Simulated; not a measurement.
# V2Cu2B2, r2SCANh: a self-consistent calculation at fixed positions

Program: an electronic-structure code (development build), plane waves with its own PAW datasets. The cell is a known structure type with other elements put in, at an estimated volume. It was generated, and needn't be a real material.

## Input

Lengths are in Å, energies in eV and positions fractional. Keys for the starting density, mixing and convergence are left out.

```yaml
crystal:
  lattice:
    - [3.08489698, 0.0, 0.0]
    - [1.54244849, -6.69950474, 0.0]
    - [0.0, 0.0, -2.98892785]
  atoms:
    - { symbol: V, position: [0.91002, 0.17996, 0.75], spin: 2.0 }
    - { symbol: V, position: [0.08998, 0.82004, 0.25], spin: -2.0 }
    - { symbol: Cu, position: [0.30058, 0.39884, 0.25], spin: 1.0 }
    - { symbol: Cu, position: [0.69942, 0.60116, 0.75], spin: -1.0 }
    - { symbol: B, position: [0.4645, 0.071, 0.25], spin: 0.0 }
    - { symbol: B, position: [0.5355, 0.929, 0.75], spin: 0.0 }
kpoints:
  mp_grid: { grid: [6, 3, 6], shift: [0, 0, 0] }
magnetization:
  spin_polarized: true
scf:
  occupations: { method: fermi_dirac }
hamiltonian:
  pseudopotentials: { kind: paw }
  xc: r2scanh
basis:
  ecutwfc: 500
```

## Result

- Free energy: -19408.4074 eV per cell, -3234.7346 eV per atom (its zero depends on the PAW datasets)
- Energy extrapolated to zero smearing: -19408.3899 eV per cell
- Valence electrons: 70
- k-points at the start of the run: 40
- Spin: collinear
- Total spin moment of the cell: about 0.0 μB

Electrons near each atom are the smooth valence density's integral over a sphere (radii in Å: V 1.40, Cu 1.40, B 1.15). The spheres may overlap, only waves up to 11 Å⁻¹ are summed, and the values aren't ionic charges. The spin moments are the program's own, from other spheres that don't overlap.

| Atom | Electrons | Spin moment, μB |
|---|---|---|
| V 1 | 12.57 | 1.14 |
| V 2 | 12.57 | -1.14 |
| Cu 3 | 18.91 | 0.07 |
| Cu 4 | 18.91 | -0.07 |
| B 5 | 3.34 | -0.02 |
| B 6 | 3.34 | 0.02 |

Long-wave Fourier components of the smooth valence density, as its integral over the cell times exp(-iG·r), in electrons:

| h k l | d, Å | Re | Im |
|---|---|---|---|
| 0 1 0 | 6.699 | -14.1 | 0.00 |
| 0 2 0 | 3.350 | -0.29 | 0.00 |
| 1 0 0 | 3.006 | 2.22 | 0.00 |
| 1 1 0 | 3.006 | 2.22 | 0.00 |
| 0 1 1 | 2.730 | -3.69 | 0.00 |
| 0 1 -1 | 2.730 | 3.69 | 0.00 |
| 1 2 0 | 2.538 | 18.5 | 0.00 |
| 1 -1 0 | 2.538 | 18.5 | 0.00 |
| 0 3 0 | 2.233 | -3.95 | 0.00 |
| 0 2 1 | 2.230 | 32.3 | 0.00 |
| 0 2 -1 | 2.230 | -32.3 | 0.00 |
| 1 0 1 | 2.120 | -29.2 | 0.00 |
| 1 0 -1 | 2.120 | 29.2 | 0.00 |
| 1 1 1 | 2.120 | 29.2 | 0.00 |

This state isn't known to be the ground state.
